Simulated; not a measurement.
# Co5B4, r2SCAN: a self-consistent calculation at fixed positions

Program: an electronic-structure code (development build), plane waves with its own PAW datasets. The system is an isolated atom, molecule or cluster in a periodic box.

## Input

Lengths are in Å, energies in eV and positions fractional. Keys for the starting density, mixing and convergence are left out.

```yaml
crystal:
  lattice:
    - [10.926407, 0.0, 0.0]
    - [0.0, 11.856264, 0.0]
    - [0.0, 0.0, 11.379396]
  atoms:
    - { symbol: Co, position: [0.53610594, 0.698378272, 0.603096549], spin: 3 }
    - { symbol: B, position: [0.506023481, 0.53577149, 0.68573844] }
    - { symbol: B, position: [0.390472406, 0.652552165, 0.469125681] }
    - { symbol: Co, position: [0.327290273, 0.582364729, 0.630800841], spin: 3 }
    - { symbol: Co, position: [0.475447786, 0.301621728, 0.399305908], spin: 3 }
    - { symbol: Co, position: [0.672709727, 0.411326873, 0.379672758], spin: 3 }
    - { symbol: Co, position: [0.501509495, 0.501290429, 0.503761647], spin: 3 }
    - { symbol: B, position: [0.608932401, 0.353827508, 0.539283531] }
    - { symbol: B, position: [0.495305529, 0.463484681, 0.31426156] }
kpoints:
  mp_grid: { grid: [1, 1, 1], shift: [0.0, 0.0, 0.0] }
magnetization:
  spin_polarized: true
scf:
  occupations: { method: fermi_dirac }
hamiltonian:
  pseudopotentials: { kind: paw }
  xc: r2scan
basis:
  ecutwfc: 500
```

## Result

- Free energy: -26261.0455 eV per cell, -2917.8939 eV per atom (its zero depends on the PAW datasets)
- Energy extrapolated to zero smearing: -26261.0242 eV per cell
- Valence electrons: 97
- k-points at the start of the run: 1
- Spin: collinear
- Total spin moment of the cell: about 7.0 μB

Electrons near each atom are the smooth valence density's integral over a sphere (radii in Å: Co 1.39, B 1.15). The spheres may overlap, only waves up to 11 Å⁻¹ are summed, and the values aren't ionic charges. The spin moments are the program's own, from other spheres that don't overlap.

| Atom | Electrons | Spin moment, μB |
|---|---|---|
| Co 1 | 16.11 | 1.92 |
| B 2 | 2.36 | -0.43 |
| B 3 | 2.29 | -0.45 |
| Co 4 | 16.22 | 1.87 |
| Co 5 | 16.15 | 1.93 |
| Co 6 | 16.29 | 1.83 |
| Co 7 | 16.74 | 1.67 |
| B 8 | 2.36 | -0.42 |
| B 9 | 2.31 | -0.45 |

Long-wave Fourier components of the smooth valence density, as its integral over the cell times exp(-iG·r), in electrons:

| h k l | d, Å | Re | Im |
|---|---|---|---|
| 0 1 0 | 11.856 | -64.7 | -0.39 |
| 0 0 1 | 11.379 | -74.2 | 1.49 |
| 1 0 0 | 10.926 | -74.5 | 1.35 |
| 0 1 1 | 8.210 | 19.3 | -0.72 |
| 0 1 -1 | 8.210 | 79.2 | 2.13 |
| 1 1 0 | 8.035 | 58.7 | -0.01 |
| 1 -1 0 | 8.035 | 35.6 | -0.63 |
| 1 0 1 | 7.881 | 73.7 | -2.59 |
| 1 0 -1 | 7.881 | 42.7 | -0.79 |
| 1 1 1 | 6.564 | -37.0 | 0.63 |
| 1 1 -1 | 6.564 | -53.0 | 0.11 |
| 1 -1 1 | 6.564 | -67.0 | 2.80 |
| 1 -1 -1 | 6.564 | 9.41 | -0.18 |
| 0 2 0 | 5.928 | 8.64 | 0.40 |

This state isn't known to be the ground state.
